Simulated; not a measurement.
# PdCo, PBE: a self-consistent calculation at fixed positions

Program: an electronic-structure code (development build), plane waves with its own PAW datasets. The cell is a known structure type with other elements put in, then strained and with its atoms displaced. It was generated, and needn't be a real material.

## Input

Lengths are in Å, energies in eV and positions fractional. Keys for the starting density, mixing and convergence are left out.

```yaml
crystal:
  lattice:
    - [2.551322, -0.002112, 0.001307]
    - [-0.002112, 2.566626, 0.005521]
    - [0.001789, 0.007558, 3.502145]
  atoms:
    - { symbol: Pd, position: [0.535342, 0.507194, 0.485403] }
    - { symbol: Co, position: [0.998532, 0.963006, 0.975103] }
kpoints:
  mp_grid: { grid: [7, 7, 5], shift: [0.0, 0.5, 0.5] }
magnetization:
  spin_polarized: false
scf:
  occupations: { method: fermi_dirac }
  lower_state_search: "off"
hamiltonian:
  pseudopotentials: { kind: paw }
  xc: pbe
basis:
  ecutwfc: 420
```

## Result

- Free energy: -12098.1334 eV per cell, -6049.0667 eV per atom (its zero depends on the PAW datasets)
- Energy extrapolated to zero smearing: -12098.0562 eV per cell
- Valence electrons: 35
- k-points at the start of the run: 123
- Spin: not polarised

Electrons near each atom are the smooth valence density's integral over a sphere (radii in Å: Pd 1.40, Co 1.39). The spheres may overlap, only waves up to 11 Å⁻¹ are summed, and the values aren't ionic charges.

| Atom | Electrons |
|---|---|
| Pd 1 | 17.92 |
| Co 2 | 17.14 |

Long-wave Fourier components of the smooth valence density, as its integral over the cell times exp(-iG·r), in electrons:

| h k l | d, Å | Re | Im |
|---|---|---|---|
| 0 0 1 | 3.502 | 0.48 | 0.92 |
| 0 1 0 | 2.567 | 1.13 | 3.11 |
| 1 0 0 | 2.551 | 1.70 | 2.32 |
| 0 1 1 | 2.074 | 16.9 | 4.09 |
| 0 1 -1 | 2.066 | 17.4 | -0.31 |
| 1 0 1 | 2.063 | 17.3 | 0.61 |
| 1 0 -1 | 2.061 | 17.0 | -3.81 |
| 1 -1 0 | 1.811 | 14.7 | -3.03 |
| 1 1 0 | 1.808 | 14.5 | 0.44 |
| 0 0 2 | 1.751 | 13.8 | 3.67 |
| 1 -1 -1 | 1.610 | 2.38 | -1.54 |
| 1 1 1 | 1.609 | 2.22 | 3.85 |
| 1 -1 1 | 1.607 | 2.75 | -0.09 |
| 1 1 -1 | 1.604 | 3.04 | 2.38 |

This state isn't known to be the ground state.
